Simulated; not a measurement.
# Sr2CuO3, r2SCAN: a self-consistent calculation at fixed positions

Program: an electronic-structure code (development build), plane waves with its own PAW datasets. The cell is strained, with displaced atoms. It was generated, and needn't be a real material.

## Input

Lengths are in Å, energies in eV and positions fractional. Keys for the starting density, mixing and convergence are left out.

```yaml
crystal:
  lattice:
    - [0.000137, 0.003081, 3.524163]
    - [-0.003633, -3.873192, -0.003458]
    - [6.371058, 1.940947, -1.760103]
  atoms:
    - { symbol: Sr, position: [0.363989, 0.850197, 0.701398] }
    - { symbol: Sr, position: [0.655304, 0.157412, 0.300742] }
    - { symbol: Cu, position: [0.987989, 0.512168, 0.999901] }
    - { symbol: O, position: [0.161922, 0.658924, 0.309256] }
    - { symbol: O, position: [0.818902, 0.332451, 0.68712] }
    - { symbol: O, position: [0.997929, 0.0055, 0.002551] }
kpoints:
  mp_grid: { grid: [5, 5, 3], shift: [0.5, 0.0, 0.5] }
magnetization:
  spin_polarized: true
scf:
  occupations: { method: fermi_dirac }
hamiltonian:
  pseudopotentials: { kind: paw }
  xc: r2scan
basis:
  ecutwfc: 500
```

## Result

- Free energy: -15453.1673 eV per cell, -2575.5279 eV per atom (its zero depends on the PAW datasets)
- Energy extrapolated to zero smearing: -15453.1506 eV per cell
- Valence electrons: 57
- k-points at the start of the run: 38
- Spin: collinear
- Total spin moment of the cell: about 0.2 μB

Electrons near each atom are the smooth valence density's integral over a sphere (radii in Å: Sr 1.40, Cu 1.40, O 0.95). The spheres may overlap, only waves up to 11 Å⁻¹ are summed, and the values aren't ionic charges. The spin moments are the program's own, from other spheres that don't overlap.

| Atom | Electrons | Spin moment, μB |
|---|---|---|
| Sr 1 | 8.14 | 0.00 |
| Sr 2 | 8.14 | 0.00 |
| Cu 3 | 19.09 | 0.12 |
| O 4 | 5.67 | 0.02 |
| O 5 | 5.67 | 0.02 |
| O 6 | 5.71 | 0.03 |

Long-wave Fourier components of the smooth valence density, as its integral over the cell times exp(-iG·r), in electrons:

| h k l | d, Å | Re | Im |
|---|---|---|---|
| 0 0 1 | 6.369 | 14.1 | -0.10 |
| 0 1 -1 | 3.708 | -9.57 | 0.90 |
| 0 1 0 | 3.704 | -9.19 | 0.71 |
| 1 0 0 | 3.397 | 18.2 | 1.89 |
| 1 0 -1 | 3.397 | 20.3 | 1.92 |
| 0 0 2 | 3.185 | 4.50 | -0.17 |
| 0 1 -2 | 2.864 | -9.41 | 1.21 |
| 0 1 1 | 2.859 | -9.37 | 1.45 |
| 1 0 1 | 2.712 | 17.3 | -0.08 |
| 1 0 -2 | 2.712 | 17.7 | 0.54 |
| 1 -1 0 | 2.609 | -25.2 | -1.85 |
| 1 1 -1 | 2.604 | -25.2 | -0.03 |
| 1 -1 1 | 2.415 | -3.94 | -1.78 |
| 1 -1 -1 | 2.413 | -4.04 | -1.72 |

This state isn't known to be the ground state.
